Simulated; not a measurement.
# N2Sm4S3, PBE: a self-consistent calculation at fixed positions

Program: an electronic-structure code (development build), plane waves with its own PAW datasets. The cell is disordered. It was generated, and needn't be a real material.

## Input

Lengths are in Å, energies in eV and positions fractional. Keys for the starting density, mixing and convergence are left out.

```yaml
crystal:
  lattice:
    - [6.091038, 0.388947, 1.000236]
    - [-0.559734, 5.991252, 0.809584]
    - [0.103702, -0.243277, 5.701608]
  atoms:
    - { symbol: "N", position: [0.314678, 0.521232, 0.432649] }
    - { symbol: "N", position: [0.930189, 0.350907, 0.352691] }
    - { symbol: Sm, position: [0.913184, 0.06183, 0.019472] }
    - { symbol: Sm, position: [0.229068, 0.541804, 0.984958] }
    - { symbol: S, position: [0.378515, 0.997649, 0.854222] }
    - { symbol: S, position: [0.696406, 0.479622, 0.961603] }
    - { symbol: S, position: [0.586826, 0.414598, 0.589017] }
    - { symbol: Sm, position: [0.384523, 0.09689, 0.341081] }
    - { symbol: Sm, position: [0.938521, 0.739261, 0.545255] }
kpoints:
  mp_grid: { grid: [3, 3, 3], shift: [0.5, 0.5, 0.5] }
magnetization:
  spin_polarized: false
scf:
  occupations: { method: fermi_dirac }
  lower_state_search: "off"
hamiltonian:
  pseudopotentials: { kind: paw }
  xc: pbe
basis:
  ecutwfc: 420
```

## Result

- Free energy: -36437.6213 eV per cell, -4048.6246 eV per atom (its zero depends on the PAW datasets)
- Energy extrapolated to zero smearing: -36436.1242 eV per cell
- Valence electrons: 92
- k-points at the start of the run: 14
- Spin: not polarised

Electrons near each atom are the smooth valence density's integral over a sphere (radii in Å: N 1.02, Sm 1.40, S 1.32). The spheres may overlap, only waves up to 11 Å⁻¹ are summed, and the values aren't ionic charges.

| Atom | Electrons |
|---|---|
| N 1 | 4.48 |
| N 2 | 4.41 |
| Sm 3 | 13.73 |
| Sm 4 | 13.68 |
| S 5 | 5.29 |
| S 6 | 5.27 |
| S 7 | 5.23 |
| Sm 8 | 13.68 |
| Sm 9 | 13.72 |

Long-wave Fourier components of the smooth valence density, as its integral over the cell times exp(-iG·r), in electrons:

| h k l | d, Å | Re | Im |
|---|---|---|---|
| 1 0 0 | 6.086 | 8.49 | -8.71 |
| 0 1 0 | 6.046 | -2.10 | -2.10 |
| 0 0 1 | 5.594 | 2.95 | -5.74 |
| 1 0 1 | 4.541 | -1.08 | -0.65 |
| 1 -1 0 | 4.340 | 0.42 | -6.55 |
| 0 1 1 | 4.309 | -8.80 | -12.1 |
| 1 1 0 | 4.240 | 0.72 | 14.7 |
| 0 1 -1 | 3.929 | 12.3 | 0.28 |
| 1 0 -1 | 3.795 | 9.50 | -4.53 |
| 1 1 1 | 3.735 | 13.9 | 4.35 |
| 1 -1 1 | 3.535 | 1.11 | 27.8 |
| 1 -1 -1 | 3.332 | -2.25 | 20.8 |
| 1 1 -1 | 3.108 | 18.3 | -6.56 |
| 2 0 0 | 3.043 | 2.07 | 24.3 |

This state isn't known to be the ground state.
